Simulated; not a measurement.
# NiTh, a composed functional: a self-consistent calculation at fixed positions

Program: an electronic-structure code (development build), plane waves with its own PAW datasets. The cell is a crystal's, with a point defect. It was generated, and needn't be a real material.

## Input

Lengths are in Å, energies in eV and positions fractional. Keys for the starting density, mixing and convergence are left out.

```yaml
crystal:
  lattice:
    - [0.00813, 3.230956, 3.266765]
    - [3.348565, -0.009093, 3.283989]
    - [3.394448, 3.294062, -0.054976]
  atoms:
    - { symbol: Ni, position: [0.985796, 0.993668, 0.996735] }
    - { symbol: Th, position: [0.75276, 0.76087, 0.746304] }
kpoints:
  mp_grid: { grid: [5, 5, 5], shift: [0.5, 0.5, 0.0] }
magnetization:
  spin_polarized: false
scf:
  occupations: { method: fermi_dirac }
  lower_state_search: "off"
hamiltonian:
  pseudopotentials: { kind: paw }
  xc: { exchange: rpbe, correlation: pbe }
basis:
  ecutwfc: 420
```

## Result

- Free energy: -19095.6299 eV per cell, -9547.8149 eV per atom (its zero depends on the PAW datasets)
- Energy extrapolated to zero smearing: -19095.5985 eV per cell
- Valence electrons: 30
- k-points at the start of the run: 63
- Spin: not polarised

Electrons near each atom are the smooth valence density's integral over a sphere (radii in Å: Ni 1.38, Th 1.40). The spheres may overlap, only waves up to 11 Å⁻¹ are summed, and the values aren't ionic charges.

| Atom | Electrons |
|---|---|
| Ni 1 | 17.53 |
| Th 2 | 8.43 |

Long-wave Fourier components of the smooth valence density, as the integral over the cell of the density times exp(-iG·r), in electrons:

| h k l | d, Å | Re | Im |
|---|---|---|---|
| 0 0 1 | 3.887 | 15.0 | 6.01 |
| 0 1 0 | 3.817 | 15.4 | 6.15 |
| 1 1 1 | 3.802 | 14.6 | -3.24 |
| 1 0 0 | 3.789 | 15.1 | 6.83 |
| 0 1 1 | 3.367 | 9.66 | 1.10 |
| 1 1 0 | 3.302 | 9.59 | 2.22 |
| 1 0 1 | 3.266 | 9.62 | 1.55 |
| 1 0 -1 | 2.371 | 14.0 | 0.71 |
| 1 1 2 | 2.363 | 13.8 | 1.93 |
| 0 1 -1 | 2.348 | 13.9 | 0.02 |
| 1 2 1 | 2.345 | 13.6 | 1.94 |
| 1 -1 0 | 2.326 | 13.7 | 0.68 |
| 2 1 1 | 2.297 | 13.2 | 2.59 |
| 0 1 2 | 2.041 | 10.5 | -0.29 |

This state isn't known to be the ground state. Spin polarisation was switched off, and a magnetic state may lie much lower.
